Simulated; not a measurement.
# F4Cd2, a composed functional: a self-consistent calculation at fixed positions

Program: an electronic-structure code (development build), plane waves with its own PAW datasets. The cell is a crystal's, with a point defect. It was generated, and needn't be a real material.

## Input

Lengths are in Å, energies in eV and positions fractional. Keys for the starting density, mixing and convergence are left out.

```yaml
crystal:
  lattice:
    - [-2.735423, 5.463062, 2.69083]
    - [2.680753, -0.024007, 2.684173]
    - [2.703995, 2.739441, -0.047249]
  atoms:
    - { symbol: F, position: [0.008865, 0.004615, 0.994782] }
    - { symbol: Cd, position: [0.509386, 0.537169, 0.963405] }
    - { symbol: F, position: [0.12204, 0.361504, 0.26345] }
    - { symbol: F, position: [0.612023, 0.882527, 0.208317] }
    - { symbol: Cd, position: [0.367931, 0.10237, 0.761897] }
    - { symbol: F, position: [0.878731, 0.592468, 0.762358] }
kpoints:
  mp_grid: { grid: [3, 6, 6], shift: [0.5, 0.0, 0.0] }
magnetization:
  spin_polarized: false
scf:
  occupations: { method: fermi_dirac }
  lower_state_search: "off"
hamiltonian:
  pseudopotentials: { kind: paw }
  xc: { exchange: rpbe, correlation: none }
basis:
  ecutwfc: 420
```

## Result

- Free energy: -19583.3217 eV per cell, -3263.8870 eV per atom (its zero depends on the PAW datasets)
- Energy extrapolated to zero smearing: -19583.2163 eV per cell
- Valence electrons: 68
- k-points at the start of the run: 56
- Spin: not polarised

Electrons near each atom are the smooth valence density's integral over a sphere (radii in Å: F 0.96, Cd 1.40). The spheres may overlap, only waves up to 11 Å⁻¹ are summed, and the values aren't ionic charges.

| Atom | Electrons |
|---|---|
| F 1 | 6.47 |
| Cd 2 | 19.13 |
| F 3 | 6.53 |
| F 4 | 6.67 |
| Cd 5 | 19.02 |
| F 6 | 6.49 |

Long-wave Fourier components of the smooth valence density, as its integral over the cell times exp(-iG·r), in electrons:

| h k l | d, Å | Re | Im |
|---|---|---|---|
| 1 0 0 | 6.287 | -18.5 | -8.16 |
| 1 0 1 | 3.317 | -4.10 | -7.19 |
| 0 1 0 | 3.268 | -1.04 | -2.78 |
| 0 1 1 | 3.245 | -1.93 | 7.18 |
| 0 0 1 | 3.174 | 21.6 | 11.8 |
| 2 0 0 | 3.144 | 19.5 | 6.19 |
| 1 -1 0 | 3.138 | 16.2 | -5.79 |
| 1 1 1 | 3.101 | 19.5 | -9.36 |
| 2 0 1 | 2.741 | -9.99 | -0.26 |
| 1 1 0 | 2.709 | -10.5 | -7.86 |
| 1 -1 -1 | 2.706 | -10.2 | 0.78 |
| 1 0 -1 | 2.514 | -13.1 | 7.92 |
| 2 -1 0 | 2.499 | -11.1 | 1.86 |
| 2 1 1 | 2.473 | -11.1 | 3.63 |

This state isn't known to be the ground state.
